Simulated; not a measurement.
# Sr4N8Si4, r2SCAN: a self-consistent calculation at fixed positions

Program: an electronic-structure code (development build), plane waves with its own PAW datasets. The cell is strained, with displaced atoms. It was generated, and needn't be a real material.

## Input

Lengths are in Å, energies in eV and positions fractional. Keys for the starting density, mixing and convergence are left out.

```yaml
crystal:
  lattice:
    - [6.10597, 0.068853, -0.015284]
    - [0.084276, 7.307885, -0.017972]
    - [-2.255043, -0.037673, 5.163021]
  atoms:
    - { symbol: Sr, position: [0.30963, 0.561924, 0.161421] }
    - { symbol: Sr, position: [0.655063, 0.067288, 0.333206] }
    - { symbol: Sr, position: [0.646133, 0.410074, 0.817515] }
    - { symbol: Sr, position: [0.350057, 0.933412, 0.682113] }
    - { symbol: "N", position: [0.218752, 0.587343, 0.590191] }
    - { symbol: "N", position: [0.77483, 0.09037, 0.900745] }
    - { symbol: "N", position: [0.786552, 0.412718, 0.433178] }
    - { symbol: "N", position: [0.217336, 0.909632, 0.099924] }
    - { symbol: Si, position: [0.084287, 0.148593, 0.048953] }
    - { symbol: Si, position: [0.893805, 0.653872, 0.431437] }
    - { symbol: Si, position: [0.89973, 0.864848, 0.946344] }
    - { symbol: Si, position: [0.09827, 0.367321, 0.573686] }
    - { symbol: "N", position: [0.230606, 0.223185, 0.390252] }
    - { symbol: "N", position: [0.778036, 0.71729, 0.10961] }
    - { symbol: "N", position: [0.774869, 0.772849, 0.617497] }
    - { symbol: "N", position: [0.204583, 0.272329, 0.875246] }
kpoints:
  mp_grid: { grid: [3, 3, 4], shift: [0.0, 0.0, 0.0] }
magnetization:
  spin_polarized: false
scf:
  occupations: { method: fermi_dirac }
  lower_state_search: "off"
hamiltonian:
  pseudopotentials: { kind: paw }
  xc: r2scan
basis:
  ecutwfc: 500
```

## Result

- Free energy: -19875.9874 eV per cell, -1242.2492 eV per atom (its zero depends on the PAW datasets)
- Energy extrapolated to zero smearing: -19875.9874 eV per cell
- Valence electrons: 96
- k-points at the start of the run: 19
- Spin: not polarised

Electrons near each atom are the smooth valence density's integral over a sphere (radii in Å: Sr 1.40, N 1.02, Si 1.40). The spheres may overlap, only waves up to 11 Å⁻¹ are summed, and the values aren't ionic charges.

| Atom | Electrons |
|---|---|
| Sr 1 | 8.06 |
| Sr 2 | 8.05 |
| Sr 3 | 8.09 |
| Sr 4 | 8.06 |
| N 5 | 5.07 |
| N 6 | 5.14 |
| N 7 | 5.05 |
| N 8 | 5.02 |
| Si 9 | 5.23 |
| Si 10 | 5.28 |
| Si 11 | 5.29 |
| Si 12 | 5.55 |
| N 13 | 5.00 |
| N 14 | 5.10 |
| N 15 | 5.10 |
| N 16 | 5.19 |

Long-wave Fourier components of the smooth valence density, as the integral over the cell of the density times exp(-iG·r), in electrons:

| h k l | d, Å | Re | Im |
|---|---|---|---|
| 0 1 0 | 7.306 | 0.21 | -1.27 |
| 1 0 0 | 5.589 | -0.55 | -0.50 |
| 0 0 1 | 5.157 | -0.44 | 1.98 |
| 1 0 -1 | 4.898 | 2.17 | 0.13 |
| 1 1 0 | 4.480 | -3.56 | 2.06 |
| 1 -1 0 | 4.399 | 0.32 | 0.44 |
| 0 1 -1 | 4.223 | 2.58 | 0.47 |
| 0 1 1 | 4.204 | 5.68 | 0.28 |
| 1 1 -1 | 4.109 | 4.38 | -0.37 |
| 1 -1 -1 | 4.029 | 4.93 | 0.85 |
| 0 2 0 | 3.653 | 4.39 | 0.61 |
| 1 0 1 | 3.202 | -0.20 | -2.02 |
| 1 2 0 | 3.085 | -8.49 | -2.71 |
| 1 -2 0 | 3.032 | -7.67 | -0.45 |

This state isn't known to be the ground state.
